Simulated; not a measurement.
# Pd2YbSi2, PBE: a self-consistent calculation at fixed positions

Program: an electronic-structure code (development build), plane waves with its own PAW datasets. The cell matches entry 1539165 of the Crystallography Open Database, at 1.046 times its volume per atom.

## Input

Lengths are in Å, energies in eV and positions fractional. Keys for the starting density, mixing and convergence are left out.

```yaml
crystal:
  lattice:
    - [-2.07578676, 2.07578676, 5.00117426]
    - [2.07578676, -2.07578676, 5.00117426]
    - [2.07578676, 2.07578676, -5.00117426]
  atoms:
    - { symbol: Pd, position: [0.75, 0.25, 0.5], spin: 1.0 }
    - { symbol: Pd, position: [0.25, 0.75, 0.5], spin: 1.0 }
    - { symbol: Yb, position: [0.0, 0.0, 0.0], spin: 1.0 }
    - { symbol: Si, position: [0.375, 0.375, 0.0] }
    - { symbol: Si, position: [0.625, 0.625, 0.0] }
kpoints:
  mp_grid: { grid: [5, 5, 6], shift: [0.5, 0.5, 0.5] }
magnetization:
  spin_polarized: true
scf:
  occupations: { method: cold, width: 0.299 }
hamiltonian:
  pseudopotentials: { kind: paw }
  xc: pbe
basis:
  ecutwfc: 420
```

## Result

- Free energy: -29016.2614 eV per cell, -5803.2523 eV per atom (its zero depends on the PAW datasets)
- Energy extrapolated to zero smearing: -29016.3402 eV per cell
- Valence electrons: 68
- k-points at the start of the run: 45
- Spin: collinear
- Total spin moment of the cell: about 0.5 μB

Electrons near each atom are the smooth valence density's integral over a sphere (radii in Å: Pd 1.40, Yb 1.40, Si 1.40). The spheres may overlap, only waves up to 11 Å⁻¹ are summed, and the values aren't ionic charges. The spin moments are the program's own, from other spheres that don't overlap.

| Atom | Electrons | Spin moment, μB |
|---|---|---|
| Pd 1 | 17.60 | 0.00 |
| Pd 2 | 17.60 | 0.00 |
| Yb 3 | 21.98 | 0.51 |
| Si 4 | 3.67 | 0.00 |
| Si 5 | 3.67 | 0.00 |

Long-wave Fourier components of the smooth valence density, as its integral over the cell times exp(-iG·r), in electrons:

| h k l | d, Å | Re | Im |
|---|---|---|---|
| 1 1 -1 | 5.001 | -10.0 | 0.00 |
| 0 1 0 | 3.834 | 16.0 | 0.00 |
| 0 1 -1 | 3.834 | 16.0 | 0.00 |
| 1 0 0 | 3.834 | 16.0 | 0.00 |
| 1 0 -1 | 3.834 | 16.0 | 0.00 |
| 0 0 1 | 2.936 | -4.72 | 0.00 |
| 1 -1 0 | 2.936 | -4.72 | 0.00 |
| 1 2 -2 | 2.600 | 15.8 | 0.00 |
| 1 2 -1 | 2.600 | 15.8 | 0.00 |
| 2 1 -1 | 2.600 | 15.8 | 0.00 |
| 2 1 -2 | 2.600 | 15.8 | 0.00 |
| 0 2 -1 | 2.532 | 34.6 | 0.00 |
| 1 1 0 | 2.532 | 34.5 | 0.00 |
| 1 1 -2 | 2.532 | 34.5 | 0.00 |

This state isn't known to be the ground state.
